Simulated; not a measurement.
# Pb2Dy2Au2, PBE: a self-consistent calculation at fixed positions

Program: an electronic-structure code (development build), plane waves with its own PAW datasets. The cell matches entry 1510122 of the Crystallography Open Database, at 1.029 times its volume per atom.

## Input

Lengths are in Å, energies in eV and positions fractional. Keys for the starting density, mixing and convergence are left out.

```yaml
crystal:
  lattice:
    - [3.39575344, 6.79150687, 3.39575344]
    - [3.39575344, 0.0, 3.39575344]
    - [-3.39575344, 0.0, 3.39575344]
  atoms:
    - { symbol: Pb, position: [0.0, 0.0, 0.0], spin: 0.0 }
    - { symbol: Pb, position: [0.5, 0.0, 0.5], spin: 0.0 }
    - { symbol: Dy, position: [0.0, 0.5, 0.5], spin: 5.0 }
    - { symbol: Dy, position: [0.5, 0.5, 0.0], spin: 5.0 }
    - { symbol: Au, position: [0.25, 0.25, 0.0], spin: 0.0 }
    - { symbol: Au, position: [0.75, 0.25, 0.5], spin: 0.0 }
kpoints:
  mp_grid: { grid: [3, 5, 4], shift: [0.0, 0.5, 0.0] }
magnetization:
  spin_polarized: true
scf:
  occupations: { method: fermi_dirac }
hamiltonian:
  pseudopotentials: { kind: paw }
  xc: pbe
basis:
  ecutwfc: 420
```

## Result

- Free energy: -71326.1746 eV per cell, -11887.6958 eV per atom (its zero depends on the PAW datasets)
- Energy extrapolated to zero smearing: -71326.0003 eV per cell
- Valence electrons: 106
- k-points at the start of the run: 24
- Spin: collinear
- Total spin moment of the cell: about 9.4 μB

Electrons near each atom are the smooth valence density's integral over a sphere (radii in Å: Pb 1.40, Dy 1.40, Au 1.40). The spheres may overlap, only waves up to 11 Å⁻¹ are summed, and the values aren't ionic charges. The spin moments are the program's own, from other spheres that don't overlap.

| Atom | Electrons | Spin moment, μB |
|---|---|---|
| Pb 1 | 12.14 | 0.00 |
| Pb 2 | 12.14 | 0.00 |
| Dy 3 | 17.81 | 4.66 |
| Dy 4 | 17.81 | 4.66 |
| Au 5 | 17.98 | 0.00 |
| Au 6 | 17.98 | 0.00 |

Long-wave Fourier components of the smooth valence density, as its integral over the cell times exp(-iG·r), in electrons:

| h k l | d, Å | Re | Im |
|---|---|---|---|
| 0 1 0 | 3.921 | -10.6 | -28.4 |
| 1 0 1 | 3.921 | -10.6 | -28.4 |
| 1 0 -1 | 3.921 | -10.6 | -28.4 |
| 2 1 0 | 3.921 | -10.6 | 28.4 |
| 1 1 1 | 3.396 | 18.3 | 0.01 |
| 1 1 -1 | 3.396 | 18.3 | 0.01 |
| 2 0 0 | 3.396 | 18.3 | 0.00 |
| 0 0 2 | 2.401 | 50.7 | 0.00 |
| 2 2 0 | 2.401 | 50.7 | 0.00 |
| 1 -1 1 | 2.401 | 50.7 | 0.00 |
| 1 -1 -1 | 2.401 | 50.7 | 0.00 |
| 3 1 1 | 2.401 | 50.7 | -0.01 |
| 3 1 -1 | 2.401 | 50.7 | -0.01 |
| 2 1 -2 | 2.048 | -8.97 | 14.4 |

This state isn't known to be the ground state. An open f shell has many self-consistent states, and a run often ends in a higher one.
